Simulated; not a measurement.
# BaGa2NiO5, PBE: a self-consistent calculation at fixed positions

Program: an electronic-structure code (development build), plane waves with its own PAW datasets. The cell is a known structure type with other elements put in, then strained and with its atoms displaced. It was generated, and needn't be a real material.

## Input

Lengths are in Å, energies in eV and positions fractional. Keys for the starting density, mixing and convergence are left out.

```yaml
crystal:
  lattice:
    - [-0.006738, 5.49503, 0.003355]
    - [3.55941, -0.004349, -0.005023]
    - [1.783977, 2.742047, -5.405304]
  atoms:
    - { symbol: Ba, position: [0.047151, 0.994976, 9.5e-05] }
    - { symbol: Ga, position: [0.669972, 0.218117, 0.609892] }
    - { symbol: Ga, position: [0.309973, 0.792876, 0.403098] }
    - { symbol: Ni, position: [0.444344, 0.45942, 0.005875] }
    - { symbol: O, position: [0.118527, 0.283706, 0.276522] }
    - { symbol: O, position: [0.588085, 0.301226, 0.298211] }
    - { symbol: O, position: [0.858211, 0.652556, 0.713607] }
    - { symbol: O, position: [0.39315, 0.655375, 0.712908] }
    - { symbol: O, position: [0.498062, 0.987051, 0.010648] }
kpoints:
  mp_grid: { grid: [4, 5, 4], shift: [0.5, 0.5, 0.5] }
magnetization:
  spin_polarized: false
scf:
  occupations: { method: fermi_dirac }
  lower_state_search: "off"
hamiltonian:
  pseudopotentials: { kind: paw }
  xc: pbe
basis:
  ecutwfc: 420
```

## Result

- Free energy: -22190.9332 eV per cell, -2465.6592 eV per atom (its zero depends on the PAW datasets)
- Energy extrapolated to zero smearing: -22190.8771 eV per cell
- Valence electrons: 84
- k-points at the start of the run: 40
- Spin: not polarised

Electrons near each atom are the smooth valence density's integral over a sphere (radii in Å: Ba 1.40, Ga 1.40, Ni 1.38, O 0.95). The spheres may overlap, only waves up to 11 Å⁻¹ are summed, and the values aren't ionic charges.

| Atom | Electrons |
|---|---|
| Ba 1 | 7.58 |
| Ga 2 | 11.90 |
| Ga 3 | 11.94 |
| Ni 4 | 19.20 |
| O 5 | 5.68 |
| O 6 | 5.58 |
| O 7 | 5.53 |
| O 8 | 5.69 |
| O 9 | 5.84 |

Long-wave Fourier components of the smooth valence density, as its integral over the cell times exp(-iG·r), in electrons:

| h k l | d, Å | Re | Im |
|---|---|---|---|
| 0 0 1 | 5.404 | 5.68 | -0.22 |
| 1 0 0 | 4.901 | -24.9 | -7.94 |
| 1 0 1 | 4.896 | -19.8 | -7.32 |
| 0 1 1 | 3.384 | -12.1 | -6.01 |
| 0 1 0 | 3.378 | -8.33 | -4.58 |
| 1 0 -1 | 3.015 | 4.43 | -4.92 |
| 1 0 2 | 3.011 | 0.08 | -4.88 |
| 1 -1 0 | 2.991 | -3.13 | -1.54 |
| 1 1 1 | 2.984 | -6.95 | 6.40 |
| 2 0 1 | 2.748 | 16.9 | 5.48 |
| 0 0 2 | 2.702 | 9.51 | -1.84 |
| 1 -1 -1 | 2.620 | 21.9 | 3.29 |
| 1 1 2 | 2.614 | 22.3 | 6.83 |
| 1 -1 1 | 2.613 | 25.3 | 1.49 |

This state isn't known to be the ground state.
